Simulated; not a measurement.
# Sn2I8, a composed functional: a self-consistent calculation at fixed positions

Program: an electronic-structure code (development build), plane waves with its own PAW datasets. The cell is a slab in vacuum. It was generated, and needn't be a real material.

## Input

Lengths are in Å, energies in eV and positions fractional. Keys for the starting density, mixing and convergence are left out.

```yaml
crystal:
  lattice:
    - [5.893427, 0.0, 0.0]
    - [-0.036607, -5.859403, 0.0]
    - [0.0, 0.0, 26.01084116]
  atoms:
    - { symbol: Sn, position: [0.016147, 0.966186, 0.39761836] }
    - { symbol: Sn, position: [0.016997, 0.989708, 0.62928909] }
    - { symbol: I, position: [0.21131, 0.252573, 0.46832491] }
    - { symbol: I, position: [0.292905, 0.212774, 0.66719217] }
    - { symbol: I, position: [0.754557, 0.221167, 0.32718353] }
    - { symbol: I, position: [0.75889, 0.202118, 0.57391129] }
    - { symbol: I, position: [0.234015, 0.743195, 0.32678682] }
    - { symbol: I, position: [0.294296, 0.74547, 0.57463735] }
    - { symbol: I, position: [0.71647, 0.761048, 0.44357316] }
    - { symbol: I, position: [0.750118, 0.709305, 0.67321318] }
kpoints:
  mp_grid: { grid: [3, 3, 1], shift: [0.5, 0.0, 0.0] }
magnetization:
  spin_polarized: false
scf:
  occupations: { method: cold, width: 0.0712 }
  lower_state_search: "off"
hamiltonian:
  pseudopotentials: { kind: paw }
  xc:
    exchange: { pbe: { weight: 1.0, kappa: 0.462, mu: 0.2364 } }
    correlation: pbe
efield:
  axis: 3
  dipole_correction: true
basis:
  ecutwfc: 420
```

## Result

- Free energy: -72165.0720 eV per cell, -7216.5072 eV per atom (its zero depends on the PAW datasets)
- Energy extrapolated to zero smearing: -72165.0720 eV per cell
- Valence electrons: 164
- k-points at the start of the run: 5
- Spin: not polarised

Electrons near each atom are the smooth valence density's integral over a sphere (radii in Å: Sn 1.40, I 1.40). The spheres may overlap, only waves up to 11 Å⁻¹ are summed, and the values aren't ionic charges.

| Atom | Electrons |
|---|---|
| Sn 1 | 12.36 |
| Sn 2 | 12.80 |
| I 3 | 15.05 |
| I 4 | 15.31 |
| I 5 | 15.05 |
| I 6 | 15.21 |
| I 7 | 15.08 |
| I 8 | 15.15 |
| I 9 | 15.17 |
| I 10 | 15.16 |

Long-wave Fourier components of the smooth valence density, as its integral over the cell times exp(-iG·r), in electrons:

| h k l | d, Å | Re | Im |
|---|---|---|---|
| 0 0 1 | 26.011 | -115 | 7.41 |
| 0 0 2 | 13.005 | 13.9 | -10.5 |
| 0 0 3 | 8.670 | 51.0 | 6.46 |
| 0 0 4 | 6.503 | -41.4 | 3.58 |
| 1 0 0 | 5.893 | 18.7 | -1.08 |
| 0 1 0 | 5.859 | 29.5 | 3.95 |
| 1 0 1 | 5.748 | -12.4 | -2.68 |
| 1 0 -1 | 5.748 | -15.5 | 6.47 |
| 0 1 1 | 5.716 | -19.5 | -0.98 |
| 0 1 -1 | 5.716 | -24.7 | -2.84 |
| 1 0 2 | 5.368 | -1.33 | 2.91 |
| 1 0 -2 | 5.368 | 6.21 | -9.32 |
| 0 1 2 | 5.342 | -0.75 | -3.95 |
| 0 1 -2 | 5.342 | 9.82 | -0.98 |

This state isn't known to be the ground state.
